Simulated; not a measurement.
# Fe2Si2, r2SCAN: a self-consistent calculation at fixed positions

Program: an electronic-structure code (development build), plane waves with its own PAW datasets. The cell is a known structure type with other elements put in, at an estimated volume. It was generated, and needn't be a real material.

## Input

Lengths are in Å, energies in eV and positions fractional. Keys for the starting density, mixing and convergence are left out.

```yaml
crystal:
  lattice:
    - [3.26368549, 0.0, 0.0]
    - [0.0, 3.01754575, 0.0]
    - [0.0, 0.0, 4.6836759]
  atoms:
    - { symbol: Fe, position: [0.25, 0.25, 0.34422] }
    - { symbol: Fe, position: [0.75, 0.75, 0.65578] }
    - { symbol: Si, position: [0.25, 0.25, 0.8423] }
    - { symbol: Si, position: [0.75, 0.75, 0.1577] }
kpoints:
  mp_grid: { grid: [6, 6, 4], shift: [0.5, 0.5, 0.0] }
magnetization:
  spin_polarized: false
scf:
  occupations: { method: fermi_dirac }
  lower_state_search: "off"
hamiltonian:
  pseudopotentials: { kind: paw }
  xc: r2scan
basis:
  ecutwfc: 500
```

## Result

- Free energy: -10249.4293 eV per cell, -2562.3573 eV per atom (its zero depends on the PAW datasets)
- Energy extrapolated to zero smearing: -10249.3357 eV per cell
- Valence electrons: 40
- k-points at the start of the run: 27
- Spin: not polarised

Electrons near each atom are the smooth valence density's integral over a sphere (radii in Å: Fe 1.40, Si 1.40). The spheres may overlap, only waves up to 11 Å⁻¹ are summed, and the values aren't ionic charges.

| Atom | Electrons |
|---|---|
| Fe 1 | 16.33 |
| Fe 2 | 16.33 |
| Si 3 | 3.93 |
| Si 4 | 3.93 |

Long-wave Fourier components of the smooth valence density, as its integral over the cell times exp(-iG·r), in electrons:

| h k l | d, Å | Re | Im |
|---|---|---|---|
| 0 0 1 | 4.684 | -12.8 | 0.00 |
| 1 0 1 | 2.678 | -16.6 | 0.00 |
| 1 0 -1 | 2.678 | 16.6 | 0.00 |
| 0 1 1 | 2.537 | -16.2 | 0.00 |
| 0 1 -1 | 2.537 | 16.2 | 0.00 |
| 0 0 2 | 2.342 | -7.70 | 0.00 |
| 1 1 0 | 2.216 | -18.9 | 0.00 |
| 1 -1 0 | 2.216 | 18.9 | 0.00 |
| 1 1 1 | 2.003 | 9.29 | 0.00 |
| 1 1 -1 | 2.003 | 9.29 | 0.00 |
| 1 -1 1 | 2.003 | -9.29 | 0.00 |
| 1 -1 -1 | 2.003 | -9.29 | 0.00 |
| 1 0 2 | 1.903 | 14.4 | 0.00 |
| 1 0 -2 | 1.903 | -14.4 | 0.00 |

This state isn't known to be the ground state.
